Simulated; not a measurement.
# Ga4Sr, r2SCAN: a self-consistent calculation at fixed positions

Program: an electronic-structure code (development build), plane waves with its own PAW datasets. The cell is a known structure type with other elements put in, then strained and with its atoms displaced. It was generated, and needn't be a real material.

## Input

Lengths are in Å, energies in eV and positions fractional. Keys for the starting density, mixing and convergence are left out.

```yaml
crystal:
  lattice:
    - [0.123189, 4.474826, 0.078262]
    - [4.445274, 0.123189, 0.027218]
    - [2.25197, 2.206242, -5.262351]
  atoms:
    - { symbol: Ga, position: [0.766846, 0.305457, 0.479998] }
    - { symbol: Ga, position: [0.334677, 0.71824, 0.467252] }
    - { symbol: Ga, position: [0.357589, 0.374811, 0.284662] }
    - { symbol: Ga, position: [0.628717, 0.666273, 0.728029] }
    - { symbol: Sr, position: [0.057131, 0.99123, 0.938061] }
kpoints:
  mp_grid: { grid: [4, 5, 4], shift: [0.0, 0.5, 0.5] }
magnetization:
  spin_polarized: false
scf:
  occupations: { method: fermi_dirac }
  lower_state_search: "off"
hamiltonian:
  pseudopotentials: { kind: paw }
  xc: r2scan
basis:
  ecutwfc: 500
```

## Result

- Free energy: -18717.1926 eV per cell, -3743.4385 eV per atom (its zero depends on the PAW datasets)
- Energy extrapolated to zero smearing: -18717.1690 eV per cell
- Valence electrons: 62
- k-points at the start of the run: 40
- Spin: not polarised

Electrons near each atom are the smooth valence density's integral over a sphere (radii in Å: Ga 1.40, Sr 1.40). The spheres may overlap, only waves up to 11 Å⁻¹ are summed, and the values aren't ionic charges.

| Atom | Electrons |
|---|---|
| Ga 1 | 12.26 |
| Ga 2 | 12.36 |
| Ga 3 | 12.33 |
| Ga 4 | 12.15 |
| Sr 5 | 8.03 |

Long-wave Fourier components of the smooth valence density, as the integral over the cell of the density times exp(-iG·r), in electrons:

| h k l | d, Å | Re | Im |
|---|---|---|---|
| 0 0 1 | 5.312 | -19.6 | -0.75 |
| 1 0 0 | 4.170 | -12.3 | -1.43 |
| 0 1 0 | 4.112 | -12.2 | 2.44 |
| 0 1 1 | 4.081 | -1.91 | 5.68 |
| 1 0 1 | 4.069 | -3.40 | -0.39 |
| 1 1 1 | 3.240 | 5.37 | 2.31 |
| 1 -1 0 | 3.066 | 6.51 | 5.25 |
| 1 0 -1 | 2.823 | 22.0 | -3.68 |
| 1 1 0 | 2.807 | 16.8 | -7.69 |
| 0 1 -1 | 2.783 | 23.3 | -3.73 |
| 0 1 2 | 2.754 | 11.3 | -1.53 |
| 1 0 2 | 2.730 | 16.6 | 1.10 |
| 1 1 2 | 2.726 | 17.9 | 1.25 |
| 1 -1 -1 | 2.675 | 14.4 | -9.13 |

This state isn't known to be the ground state.
